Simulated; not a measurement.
# W2C2, PBE: a self-consistent calculation at fixed positions

Program: an electronic-structure code (development build), plane waves with its own PAW datasets. The cell is strained, with displaced atoms. It was generated, and needn't be a real material.

## Input

Lengths are in Å, energies in eV and positions fractional. Keys for the starting density, mixing and convergence are left out.

```yaml
crystal:
  lattice:
    - [2.959231, -0.002309, -0.0034]
    - [-1.484934, 2.557143, 2.894961]
    - [1.478297, -2.551453, 2.886512]
  atoms:
    - { symbol: W, position: [0.076879, 0.035914, 0.978613] }
    - { symbol: W, position: [0.059364, 0.536716, 0.527552] }
    - { symbol: C, position: [0.5715, 0.444073, 0.093755] }
    - { symbol: C, position: [0.632805, 0.867834, 0.600346] }
kpoints:
  mp_grid: { grid: [7, 5, 5], shift: [0.0, 0.5, 0.5] }
magnetization:
  spin_polarized: false
scf:
  occupations: { method: fermi_dirac }
  lower_state_search: "off"
hamiltonian:
  pseudopotentials: { kind: paw }
  xc: pbe
basis:
  ecutwfc: 420
```

## Result

- Free energy: -21269.5857 eV per cell, -5317.3964 eV per atom (its zero depends on the PAW datasets)
- Energy extrapolated to zero smearing: -21269.5719 eV per cell
- Valence electrons: 36
- k-points at the start of the run: 88
- Spin: not polarised

Electrons near each atom are the smooth valence density's integral over a sphere (radii in Å: W 1.40, C 1.06). The spheres may overlap, only waves up to 11 Å⁻¹ are summed, and the values aren't ionic charges.

| Atom | Electrons |
|---|---|
| W 1 | 12.87 |
| W 2 | 13.19 |
| C 3 | 4.07 |
| C 4 | 4.18 |

Long-wave Fourier components of the smooth valence density, as its integral over the cell times exp(-iG·r), in electrons:

| h k l | d, Å | Re | Im |
|---|---|---|---|
| 0 1 0 | 3.831 | -0.77 | 1.21 |
| 0 0 1 | 3.824 | 0.13 | 2.95 |
| 0 1 1 | 2.891 | 9.00 | -3.38 |
| 1 -1 0 | 2.637 | 1.48 | -0.14 |
| 1 0 1 | 2.632 | -0.29 | 0.87 |
| 1 -1 1 | 2.562 | 10.7 | -5.96 |
| 1 0 0 | 2.559 | 7.62 | -2.78 |
| 0 1 -1 | 2.553 | 10.2 | -5.92 |
| 1 -2 0 | 1.920 | 7.55 | 1.89 |
| 1 -1 -1 | 1.917 | 8.44 | -2.38 |
| 0 2 0 | 1.915 | 7.03 | -1.29 |
| 1 1 1 | 1.915 | 7.23 | -5.62 |
| 1 0 2 | 1.915 | 6.69 | -1.01 |
| 0 0 2 | 1.912 | 7.48 | -2.32 |

This state isn't known to be the ground state.
